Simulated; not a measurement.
# Au4Eu2Si4, PBE: a self-consistent calculation at fixed positions

Program: an electronic-structure code (development build), plane waves with its own PAW datasets. The cell matches entry 1510396 of the Crystallography Open Database, at 1.015 times its volume per atom.

## Input

Lengths are in Å, energies in eV and positions fractional. Keys for the starting density, mixing and convergence are left out.

```yaml
crystal:
  lattice:
    - [-2.18675054, 2.18675054, 5.07997426]
    - [2.18675054, -2.18675054, 5.07997426]
    - [4.37350109, 4.37350109, -10.15994853]
  atoms:
    - { symbol: Au, position: [0.75, 0.25, 0.25], spin: 0.0 }
    - { symbol: Au, position: [0.75, 0.25, 0.75], spin: 0.0 }
    - { symbol: Au, position: [0.25, 0.75, 0.25], spin: 0.0 }
    - { symbol: Au, position: [0.25, 0.75, 0.75], spin: 0.0 }
    - { symbol: Eu, position: [0.0, 0.0, 0.0], spin: 7.0 }
    - { symbol: Eu, position: [0.0, 0.0, 0.5], spin: -7.0 }
    - { symbol: Si, position: [0.39, 0.39, 0.0], spin: 0.0 }
    - { symbol: Si, position: [0.39, 0.39, 0.5], spin: 0.0 }
    - { symbol: Si, position: [0.61, 0.61, 0.0], spin: 0.0 }
    - { symbol: Si, position: [0.61, 0.61, 0.5], spin: 0.0 }
kpoints:
  mp_grid: { grid: [5, 5, 3], shift: [0.5, 0.5, 0.5] }
magnetization:
  spin_polarized: true
scf:
  occupations: { method: gaussian, width: 0.0362 }
hamiltonian:
  pseudopotentials: { kind: paw }
  xc: pbe
basis:
  ecutwfc: 420
```

## Result

- Free energy: -72679.0974 eV per cell, -7267.9097 eV per atom (its zero depends on the PAW datasets)
- Energy extrapolated to zero smearing: -72679.0945 eV per cell
- Valence electrons: 126
- k-points at the start of the run: 24
- Spin: collinear
- Total spin moment of the cell: about 0.0 μB

Electrons near each atom are the smooth valence density's integral over a sphere (radii in Å: Au 1.40, Eu 1.40, Si 1.40). The spheres may overlap, only waves up to 11 Å⁻¹ are summed, and the values aren't ionic charges. The spin moments are the program's own, from other spheres that don't overlap.

| Atom | Electrons | Spin moment, μB |
|---|---|---|
| Au 1 | 17.95 | 0.00 |
| Au 2 | 17.95 | 0.00 |
| Au 3 | 17.95 | 0.00 |
| Au 4 | 17.95 | 0.00 |
| Eu 5 | 14.77 | 6.69 |
| Eu 6 | 14.77 | -6.69 |
| Si 7 | 3.53 | 0.00 |
| Si 8 | 3.53 | 0.00 |
| Si 9 | 3.53 | 0.00 |
| Si 10 | 3.53 | 0.00 |

Long-wave Fourier components of the smooth valence density, as its integral over the cell times exp(-iG·r), in electrons:

| h k l | d, Å | Re | Im |
|---|---|---|---|
| 1 1 -2 | 5.080 | -34.4 | 0.00 |
| 1 0 -2 | 4.017 | 17.9 | 0.00 |
| 0 1 -2 | 4.017 | 17.9 | 0.00 |
| 0 1 0 | 4.017 | 17.9 | 0.00 |
| 1 0 0 | 4.017 | 17.9 | 0.00 |
| 0 0 2 | 3.092 | -23.6 | 0.00 |
| 1 -1 0 | 3.092 | -23.6 | 0.00 |
| 2 1 -4 | 2.678 | 18.6 | 0.00 |
| 1 2 -4 | 2.678 | 18.6 | 0.00 |
| 2 1 -2 | 2.678 | 18.6 | 0.00 |
| 1 2 -2 | 2.678 | 18.6 | 0.00 |
| 1 1 -4 | 2.642 | 59.0 | 0.00 |
| 1 1 0 | 2.642 | 59.0 | 0.00 |
| 2 0 -2 | 2.642 | 58.9 | 0.00 |

This state isn't known to be the ground state.
